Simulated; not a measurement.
# EuZrS3, PBE: a self-consistent calculation at fixed positions

Program: an electronic-structure code (development build), plane waves with its own PAW datasets. The cell is a known structure type with other elements put in, then strained and with its atoms displaced. It was generated, and needn't be a real material.

## Input

Lengths are in Å, energies in eV and positions fractional. Keys for the starting density, mixing and convergence are left out.

```yaml
crystal:
  lattice:
    - [4.73045, 0.024659, -0.018901]
    - [0.024659, 4.721719, -0.006429]
    - [-0.018901, -0.006429, 4.728097]
  atoms:
    - { symbol: Eu, position: [0.989286, 0.017953, 0.014507] }
    - { symbol: Zr, position: [0.492182, 0.495152, 0.497804] }
    - { symbol: S, position: [0.516048, 0.476331, 0.988246] }
    - { symbol: S, position: [0.038468, 0.505652, 0.498077] }
    - { symbol: S, position: [0.44675, 0.043464, 0.505119] }
kpoints:
  mp_grid: { grid: [4, 4, 4], shift: [0.0, 0.5, 0.0] }
magnetization:
  spin_polarized: false
scf:
  occupations: { method: methfessel_paxton, width: 0.0119 }
  lower_state_search: "off"
hamiltonian:
  pseudopotentials: { kind: paw }
  xc: pbe
basis:
  ecutwfc: 420
```

## Result

- Free energy: -15655.0331 eV per cell, -3131.0066 eV per atom (its zero depends on the PAW datasets)
- Energy extrapolated to zero smearing: -15655.0330 eV per cell
- Valence electrons: 47
- k-points at the start of the run: 32
- Spin: not polarised

Electrons near each atom are the smooth valence density's integral over a sphere (radii in Å: Eu 1.40, Zr 1.40, S 1.32). The spheres may overlap, only waves up to 11 Å⁻¹ are summed, and the values aren't ionic charges.

| Atom | Electrons |
|---|---|
| Eu 1 | 14.61 |
| Zr 2 | 10.88 |
| S 3 | 5.59 |
| S 4 | 5.68 |
| S 5 | 5.68 |

Long-wave Fourier components of the smooth valence density, as its integral over the cell times exp(-iG·r), in electrons:

| h k l | d, Å | Re | Im |
|---|---|---|---|
| 1 0 0 | 4.730 | -0.09 | -1.63 |
| 0 0 1 | 4.728 | -0.27 | -0.90 |
| 0 1 0 | 4.721 | -0.39 | -3.44 |
| 1 1 0 | 3.359 | 14.2 | 0.94 |
| 1 0 -1 | 3.357 | 13.9 | 4.47 |
| 0 1 -1 | 3.345 | 14.1 | 0.29 |
| 0 1 1 | 3.337 | 14.0 | -1.66 |
| 1 0 1 | 3.331 | 13.9 | 1.94 |
| 1 -1 0 | 3.324 | 14.3 | 0.07 |
| 1 1 -1 | 2.748 | 10.3 | -0.58 |
| 1 1 1 | 2.729 | 10.2 | -2.07 |
| 1 -1 -1 | 2.724 | 9.36 | 2.48 |
| 1 -1 1 | 2.715 | 9.76 | 1.02 |
| 2 0 0 | 2.365 | 15.9 | 1.38 |

This state isn't known to be the ground state.
